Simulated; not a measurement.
# Ca2Cu2O8, r2SCAN: a self-consistent calculation at fixed positions

Program: an electronic-structure code (development build), plane waves with its own PAW datasets. The cell is a known structure type with other elements put in, at an estimated volume. It was generated, and needn't be a real material.

## Input

Lengths are in Å, energies in eV and positions fractional. Keys for the starting density, mixing and convergence are left out.

```yaml
crystal:
  lattice:
    - [-0.08407753, 0.0, 5.03331744]
    - [4.96090767, 0.0, 0.0]
    - [2.43841507, 5.30576213, 2.51665872]
  atoms:
    - { symbol: Ca, position: [0.3883, 0.6383, 0.2234] }
    - { symbol: Ca, position: [0.6117, 0.3617, 0.7766] }
    - { symbol: Cu, position: [0.8784, 0.1284, 0.2432] }
    - { symbol: Cu, position: [0.1216, 0.8716, 0.7568] }
    - { symbol: O, position: [0.2485, 0.9425, 0.927] }
    - { symbol: O, position: [0.8245, 0.6305, 0.927] }
    - { symbol: O, position: [0.7515, 0.0575, 0.073] }
    - { symbol: O, position: [0.1755, 0.3695, 0.073] }
    - { symbol: O, position: [0.6062, 0.2822, 0.4356] }
    - { symbol: O, position: [0.9582, 0.7822, 0.4356] }
    - { symbol: O, position: [0.3938, 0.7178, 0.5644] }
    - { symbol: O, position: [0.0418, 0.2178, 0.5644] }
kpoints:
  mp_grid: { grid: [4, 4, 4], shift: [0.0, 0.0, 0.0] }
magnetization:
  spin_polarized: false
scf:
  occupations: { method: cold, width: 0.0496 }
  lower_state_search: "off"
hamiltonian:
  pseudopotentials: { kind: paw }
  xc: r2scan
basis:
  ecutwfc: 500
```

## Result

- Free energy: -21438.5304 eV per cell, -1786.5442 eV per atom (its zero depends on the PAW datasets)
- Energy extrapolated to zero smearing: -21438.5304 eV per cell
- Valence electrons: 106
- k-points at the start of the run: 24
- Spin: not polarised

Electrons near each atom are the smooth valence density's integral over a sphere (radii in Å: Ca 1.40, Cu 1.40, O 0.95). The spheres may overlap, only waves up to 11 Å⁻¹ are summed, and the values aren't ionic charges.

| Atom | Electrons |
|---|---|
| Ca 1 | 8.72 |
| Ca 2 | 8.72 |
| Cu 3 | 21.12 |
| Cu 4 | 21.12 |
| O 5 | 5.75 |
| O 6 | 5.75 |
| O 7 | 5.75 |
| O 8 | 5.75 |
| O 9 | 5.50 |
| O 10 | 5.50 |
| O 11 | 5.50 |
| O 12 | 5.50 |

Long-wave Fourier components of the smooth valence density, as its integral over the cell times exp(-iG·r), in electrons:

| h k l | d, Å | Re | Im |
|---|---|---|---|
| 0 0 1 | 5.306 | 3.53 | 0.00 |
| 1 0 0 | 4.548 | 19.2 | 0.00 |
| 1 0 1 | 4.548 | 19.2 | 0.00 |
| 0 1 0 | 4.494 | 15.7 | 0.00 |
| 0 1 1 | 4.494 | -15.7 | 0.00 |
| 1 -1 1 | 2.958 | 40.3 | 0.00 |
| 1 -1 -1 | 2.958 | -40.3 | 0.00 |
| 1 1 0 | 2.924 | 39.9 | 0.00 |
| 1 1 2 | 2.924 | -39.9 | 0.00 |
| 1 0 -1 | 2.894 | -14.0 | 0.00 |
| 1 0 2 | 2.894 | -14.0 | 0.00 |
| 0 1 2 | 2.880 | -17.6 | 0.00 |
| 0 1 -1 | 2.880 | 17.6 | 0.00 |
| 0 0 2 | 2.653 | -15.3 | 0.00 |

This state isn't known to be the ground state.
